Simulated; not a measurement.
# BrPtC7H4, r2SCAN: a self-consistent calculation at fixed positions

Program: an electronic-structure code (development build), plane waves with its own PAW datasets. The cell is disordered. It was generated, and needn't be a real material.

## Input

Lengths are in Å, energies in eV and positions fractional. Keys for the starting density, mixing and convergence are left out.

```yaml
crystal:
  lattice:
    - [6.66804, -0.003997, 0.547449]
    - [0.25537, 5.098468, 0.467172]
    - [-0.123608, -0.484455, 5.350048]
  atoms:
    - { symbol: Br, position: [0.713495, 0.815102, 0.431871] }
    - { symbol: Pt, position: [0.157578, 0.63071, 0.62237] }
    - { symbol: C, position: [0.511309, 0.386624, 0.280779] }
    - { symbol: C, position: [0.365751, 0.114065, 0.602834] }
    - { symbol: C, position: [0.851627, 0.517382, 0.013272] }
    - { symbol: H, position: [0.188743, 0.337006, 0.044769] }
    - { symbol: H, position: [0.821593, 0.366063, 0.644601] }
    - { symbol: C, position: [0.385233, 0.969478, 0.156836] }
    - { symbol: C, position: [0.033387, 0.141219, 0.425047] }
    - { symbol: H, position: [0.486383, 0.804068, 0.799482] }
    - { symbol: H, position: [0.3949, 0.558248, 0.972532] }
    - { symbol: C, position: [0.967526, 0.977428, 0.015327] }
    - { symbol: C, position: [0.644849, 0.134288, 0.870361] }
kpoints:
  mp_grid: { grid: [3, 4, 4], shift: [0.5, 0.5, 0.0] }
magnetization:
  spin_polarized: false
scf:
  occupations: { method: cold, width: 0.1371 }
  lower_state_search: "off"
hamiltonian:
  pseudopotentials: { kind: paw }
  xc: r2scan
basis:
  ecutwfc: 500
```

## Result

- Free energy: -17106.4207 eV per cell, -1315.8785 eV per atom (its zero depends on the PAW datasets)
- Energy extrapolated to zero smearing: -17106.4221 eV per cell
- Valence electrons: 57
- k-points at the start of the run: 24
- Spin: not polarised

Electrons near each atom are the smooth valence density's integral over a sphere (radii in Å: Br 1.40, Pt 1.40, C 1.06, H 0.66). The spheres may overlap, only waves up to 11 Å⁻¹ are summed, and the values aren't ionic charges.

| Atom | Electrons |
|---|---|
| Br 1 | 5.84 |
| Pt 2 | 16.41 |
| C 3 | 2.90 |
| C 4 | 2.93 |
| C 5 | 2.86 |
| H 6 | 0.41 |
| H 7 | 0.43 |
| C 8 | 2.89 |
| C 9 | 2.89 |
| H 10 | 0.43 |
| H 11 | 0.43 |
| C 12 | 2.88 |
| C 13 | 2.92 |

Long-wave Fourier components of the smooth valence density, as its integral over the cell times exp(-iG·r), in electrons:

| h k l | d, Å | Re | Im |
|---|---|---|---|
| 1 0 0 | 6.668 | 4.98 | -7.57 |
| 0 0 1 | 5.364 | -9.87 | 6.10 |
| 0 1 0 | 5.118 | -2.38 | 7.68 |
| 1 0 1 | 4.305 | 3.91 | 14.0 |
| 1 1 0 | 4.176 | -0.57 | 11.3 |
| 1 0 -1 | 4.065 | -10.7 | 2.86 |
| 1 -1 0 | 3.953 | -9.66 | -0.05 |
| 0 1 -1 | 3.709 | 9.26 | -1.23 |
| 0 1 1 | 3.697 | -0.88 | -11.9 |
| 1 1 1 | 3.351 | -8.02 | -5.56 |
| 2 0 0 | 3.334 | -2.36 | -7.28 |
| 1 1 -1 | 3.242 | 10.6 | -7.91 |
| 1 -1 1 | 3.241 | 1.68 | -15.6 |
| 1 -1 -1 | 3.127 | 4.97 | 8.70 |

This state isn't known to be the ground state.
